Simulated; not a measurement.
# NRh3B2, a composed functional: a self-consistent calculation at fixed positions

Program: an electronic-structure code (development build), plane waves with its own PAW datasets. The cell is a crystal's, with a point defect. It was generated, and needn't be a real material.

## Input

Lengths are in Å, energies in eV and positions fractional. Keys for the starting density, mixing and convergence are left out.

```yaml
crystal:
  lattice:
    - [4.81112, 0.027637, -0.002119]
    - [-2.381625, 4.156414, 0.001707]
    - [-0.001209, 0.000427, 2.832368]
  atoms:
    - { symbol: "N", position: [0.011203, 0.015671, 0.000148] }
    - { symbol: Rh, position: [0.479476, 0.974935, 0.524378] }
    - { symbol: Rh, position: [0.507612, 0.499397, 0.559167] }
    - { symbol: Rh, position: [0.009383, 0.474652, 0.529052] }
    - { symbol: B, position: [0.331081, 0.682345, 0.016627] }
    - { symbol: B, position: [0.693944, 0.334167, 0.050896] }
kpoints:
  mp_grid: { grid: [4, 4, 6], shift: [0.5, 0.0, 0.5] }
magnetization:
  spin_polarized: false
scf:
  occupations: { method: gaussian, width: 0.0569 }
  lower_state_search: "off"
hamiltonian:
  pseudopotentials: { kind: paw }
  xc: { exchange: b88, correlation: lyp }
basis:
  ecutwfc: 420
```

## Result

- Free energy: -19938.0864 eV per cell, -3323.0144 eV per atom (its zero depends on the PAW datasets)
- Energy extrapolated to zero smearing: -19938.0822 eV per cell
- Valence electrons: 62
- k-points at the start of the run: 48
- Spin: not polarised

Electrons near each atom are the smooth valence density's integral over a sphere (radii in Å: N 1.02, Rh 1.40, B 1.15). The spheres may overlap, only waves up to 11 Å⁻¹ are summed, and the values aren't ionic charges.

| Atom | Electrons |
|---|---|
| N 1 | 4.29 |
| Rh 2 | 17.64 |
| Rh 3 | 17.40 |
| Rh 4 | 17.65 |
| B 5 | 4.35 |
| B 6 | 3.94 |

Long-wave Fourier components of the smooth valence density, as its integral over the cell times exp(-iG·r), in electrons:

| h k l | d, Å | Re | Im |
|---|---|---|---|
| 1 0 0 | 4.188 | -10.8 | -2.00 |
| 0 1 0 | 4.170 | -11.0 | -0.31 |
| 1 -1 0 | 4.147 | -11.2 | 2.72 |
| 0 0 1 | 2.832 | -24.0 | 6.56 |
| 1 1 0 | 2.419 | -3.77 | -4.42 |
| 2 -1 0 | 2.405 | -3.82 | 3.75 |
| 1 -2 0 | 2.395 | -4.55 | -0.64 |
| 1 0 -1 | 2.347 | 9.19 | 3.67 |
| 1 0 1 | 2.346 | 9.78 | -1.65 |
| 0 1 1 | 2.343 | 9.26 | -3.22 |
| 0 1 -1 | 2.343 | 9.50 | 2.99 |
| 1 -1 -1 | 2.340 | 10.2 | -1.99 |
| 1 -1 1 | 2.338 | 9.53 | -0.95 |
| 2 0 0 | 2.094 | 22.5 | 0.19 |

This state isn't known to be the ground state.
